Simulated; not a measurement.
# Li2GeTeO6, a composed functional: a self-consistent calculation at fixed positions

Program: an electronic-structure code (development build), plane waves with its own PAW datasets. The cell is strained, with displaced atoms. It was generated, and needn't be a real material.

## Input

Lengths are in Å, energies in eV and positions fractional. Keys for the starting density, mixing and convergence are left out.

```yaml
crystal:
  lattice:
    - [2.537651, 4.360594, 0.099515]
    - [-2.488246, 4.33207, 0.130464]
    - [-0.046069, -2.770561, 4.707117]
  atoms:
    - { symbol: Li, position: [0.274706, 0.280933, 0.899479] }
    - { symbol: Li, position: [0.036772, 0.052132, 0.11652] }
    - { symbol: Ge, position: [0.49524, 0.521141, 0.540288] }
    - { symbol: Te, position: [0.830927, 0.882654, 0.493047] }
    - { symbol: O, position: [0.916341, 0.574568, 0.738719] }
    - { symbol: O, position: [0.232527, 0.873282, 0.721826] }
    - { symbol: O, position: [0.59473, 0.211454, 0.728015] }
    - { symbol: O, position: [0.098966, 0.485541, 0.306466] }
    - { symbol: O, position: [0.687968, 0.167612, 0.273] }
    - { symbol: O, position: [0.405887, 0.705155, 0.264808] }
kpoints:
  mp_grid: { grid: [4, 4, 4], shift: [0.0, 0.5, 0.5] }
magnetization:
  spin_polarized: false
scf:
  occupations: { method: methfessel_paxton, width: 0.0572 }
  lower_state_search: "off"
hamiltonian:
  pseudopotentials: { kind: paw }
  xc:
    exchange: { pbe: { weight: 1.0, kappa: 1.12, mu: 0.2789 } }
    correlation: pbe
basis:
  ecutwfc: 420
```

## Result

- Free energy: -15216.3615 eV per cell, -1521.6362 eV per atom (its zero depends on the PAW datasets)
- Energy extrapolated to zero smearing: -15216.3615 eV per cell
- Valence electrons: 72
- k-points at the start of the run: 32
- Spin: not polarised

Electrons near each atom are the smooth valence density's integral over a sphere (radii in Å: Li 1.40, Ge 1.40, Te 1.40, O 0.95). The spheres may overlap, only waves up to 11 Å⁻¹ are summed, and the values aren't ionic charges.

| Atom | Electrons |
|---|---|
| Li 1 | 3.68 |
| Li 2 | 3.17 |
| Ge 3 | 14.60 |
| Te 4 | 15.20 |
| O 5 | 5.66 |
| O 6 | 5.91 |
| O 7 | 5.82 |
| O 8 | 5.82 |
| O 9 | 5.79 |
| O 10 | 5.67 |

Long-wave Fourier components of the smooth valence density, as its integral over the cell times exp(-iG·r), in electrons:

| h k l | d, Å | Re | Im |
|---|---|---|---|
| 0 0 1 | 4.779 | -25.0 | 2.40 |
| 1 0 0 | 4.200 | -4.91 | 6.18 |
| 0 1 0 | 4.186 | -4.77 | 7.42 |
| 1 1 -1 | 4.095 | -9.41 | -9.36 |
| 1 1 0 | 3.804 | 11.1 | 13.6 |
| 1 0 -1 | 3.707 | 5.60 | -8.67 |
| 0 1 -1 | 3.645 | 4.50 | -9.55 |
| 0 1 1 | 2.812 | 4.11 | -9.22 |
| 1 0 1 | 2.793 | 5.27 | -9.43 |
| 1 1 -2 | 2.695 | 6.68 | 13.7 |
| 2 1 -1 | 2.521 | 9.05 | -1.33 |
| 1 -1 0 | 2.513 | 3.43 | 1.92 |
| 1 2 -1 | 2.495 | 11.6 | -6.25 |
| 1 1 1 | 2.453 | -5.60 | -9.14 |

This state isn't known to be the ground state.
